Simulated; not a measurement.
# Ho4Si7GeCo4, PBE: a self-consistent calculation at fixed positions

Program: an electronic-structure code (development build), plane waves with its own PAW datasets. The cell is a crystal's, with a point defect. It was generated, and needn't be a real material.

## Input

Lengths are in Å, energies in eV and positions fractional. Keys for the starting density, mixing and convergence are left out.

```yaml
crystal:
  lattice:
    - [3.925723, -0.028073, 0.041642]
    - [1.978925, -8.08376, -3.956254]
    - [-0.082478, -0.041795, -7.868004]
  atoms:
    - { symbol: Ho, position: [0.079343, 0.79082, 0.477896] }
    - { symbol: Ho, position: [0.118715, 0.783614, 0.996439] }
    - { symbol: Ho, position: [0.892661, 0.213706, 0.009901] }
    - { symbol: Ho, position: [0.896851, 0.215552, 0.517181] }
    - { symbol: Si, position: [0.287555, 0.468967, 0.393676] }
    - { symbol: Si, position: [0.215995, 0.510379, 0.873373] }
    - { symbol: Si, position: [0.752897, 0.518745, 0.106822] }
    - { symbol: Ge, position: [0.745987, 0.505979, 0.626109] }
    - { symbol: Si, position: [0.471494, 0.091504, 0.321382] }
    - { symbol: Si, position: [0.441669, 0.066211, 0.844538] }
    - { symbol: Si, position: [0.584952, 0.924737, 0.145787] }
    - { symbol: Si, position: [0.576465, 0.921271, 0.670331] }
    - { symbol: Co, position: [0.702373, 0.647324, 0.296734] }
    - { symbol: Co, position: [0.629632, 0.650637, 0.795359] }
    - { symbol: Co, position: [0.299858, 0.354916, 0.203827] }
    - { symbol: Co, position: [0.29906, 0.363398, 0.694455] }
kpoints:
  mp_grid: { grid: [5, 3, 3], shift: [0.0, 0.0, 0.0] }
magnetization:
  spin_polarized: false
scf:
  occupations: { method: fermi_dirac }
  lower_state_search: "off"
hamiltonian:
  pseudopotentials: { kind: paw }
  xc: pbe
basis:
  ecutwfc: 420
```

## Result

- Free energy: -74527.4403 eV per cell, -4657.9650 eV per atom (its zero depends on the PAW datasets)
- Energy extrapolated to zero smearing: -74526.0864 eV per cell
- Valence electrons: 194
- k-points at the start of the run: 23
- Spin: not polarised

Electrons near each atom are the smooth valence density's integral over a sphere (radii in Å: Ho 1.40, Si 1.40, Ge 1.40, Co 1.39). The spheres may overlap, only waves up to 11 Å⁻¹ are summed, and the values aren't ionic charges.

| Atom | Electrons |
|---|---|
| Ho 1 | 19.05 |
| Ho 2 | 19.11 |
| Ho 3 | 19.06 |
| Ho 4 | 19.09 |
| Si 5 | 4.00 |
| Si 6 | 3.84 |
| Si 7 | 3.88 |
| Ge 8 | 13.61 |
| Si 9 | 3.70 |
| Si 10 | 3.82 |
| Si 11 | 3.83 |
| Si 12 | 3.68 |
| Co 13 | 17.22 |
| Co 14 | 17.52 |
| Co 15 | 17.44 |
| Co 16 | 17.42 |

Long-wave Fourier components of the smooth valence density, as its integral over the cell times exp(-iG·r), in electrons:

| h k l | d, Å | Re | Im |
|---|---|---|---|
| 0 1 0 | 8.048 | -33.4 | 1.31 |
| 0 1 1 | 7.098 | 8.73 | -6.31 |
| 0 0 1 | 7.037 | -6.76 | 5.94 |
| 0 2 1 | 4.455 | -5.46 | 6.64 |
| 0 1 -1 | 4.410 | 6.81 | 8.73 |
| 0 2 0 | 4.024 | -50.7 | 0.56 |
| 0 1 2 | 3.933 | 7.24 | 9.01 |
| 1 1 0 | 3.826 | 13.7 | -9.19 |
| 1 0 0 | 3.800 | 20.5 | 7.97 |
| 0 2 2 | 3.549 | -14.0 | -8.70 |
| 1 0 -1 | 3.542 | 1.46 | -3.31 |
| 0 0 2 | 3.519 | 11.9 | -10.7 |
| 1 1 1 | 3.482 | 14.4 | 7.60 |
| 1 1 -1 | 3.252 | -7.11 | -2.00 |

This state isn't known to be the ground state.
